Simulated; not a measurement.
# Si2Ru2Lu, PBE: a self-consistent calculation at fixed positions

Program: an electronic-structure code (development build), plane waves with its own PAW datasets. The cell is a known structure type with other elements put in, then strained and with its atoms displaced. It was generated, and needn't be a real material.

## Input

Lengths are in Å, energies in eV and positions fractional. Keys for the starting density, mixing and convergence are left out.

```yaml
crystal:
  lattice:
    - [-0.082714, 4.227793, -0.006365]
    - [4.150979, -0.082714, 0.049121]
    - [1.977452, 2.079884, -4.825256]
  atoms:
    - { symbol: Si, position: [0.383647, 0.385909, 0.259466] }
    - { symbol: Si, position: [0.626162, 0.643658, 0.757386] }
    - { symbol: Ru, position: [0.78564, 0.280013, 0.478075] }
    - { symbol: Ru, position: [0.241233, 0.74892, 0.507253] }
    - { symbol: Lu, position: [0.010032, 0.994722, 0.97734] }
kpoints:
  mp_grid: { grid: [5, 5, 4], shift: [0.0, 0.5, 0.5] }
magnetization:
  spin_polarized: false
scf:
  occupations: { method: fermi_dirac }
  lower_state_search: "off"
hamiltonian:
  pseudopotentials: { kind: paw }
  xc: pbe
basis:
  ecutwfc: 420
```

## Result

- Free energy: -27765.3142 eV per cell, -5553.0628 eV per atom (its zero depends on the PAW datasets)
- Energy extrapolated to zero smearing: -27765.2645 eV per cell
- Valence electrons: 65
- k-points at the start of the run: 50
- Spin: not polarised

Electrons near each atom are the smooth valence density's integral over a sphere (radii in Å: Si 1.40, Ru 1.40, Lu 1.40). The spheres may overlap, only waves up to 11 Å⁻¹ are summed, and the values aren't ionic charges.

| Atom | Electrons |
|---|---|
| Si 1 | 3.98 |
| Si 2 | 3.78 |
| Ru 3 | 15.38 |
| Ru 4 | 15.39 |
| Lu 5 | 22.77 |

Long-wave Fourier components of the smooth valence density, as its integral over the cell times exp(-iG·r), in electrons:

| h k l | d, Å | Re | Im |
|---|---|---|---|
| 0 0 1 | 4.846 | -5.21 | 1.79 |
| 1 0 1 | 3.877 | 15.7 | 1.82 |
| 1 0 0 | 3.870 | 20.0 | -1.42 |
| 0 1 0 | 3.846 | 14.5 | 1.11 |
| 0 1 1 | 3.781 | 16.5 | 3.76 |
| 1 -1 0 | 3.020 | -0.12 | -1.63 |
| 1 1 1 | 2.903 | 0.24 | 3.94 |
| 1 -1 1 | 2.585 | 32.0 | 1.56 |
| 0 1 -1 | 2.578 | 19.5 | -2.16 |
| 1 0 2 | 2.569 | 15.3 | 3.29 |
| 1 0 -1 | 2.563 | 12.3 | -2.65 |
| 1 -1 -1 | 2.542 | 31.0 | -4.26 |
| 0 1 2 | 2.520 | 16.7 | 4.62 |
| 1 1 0 | 2.507 | 30.4 | -3.13 |

This state isn't known to be the ground state.
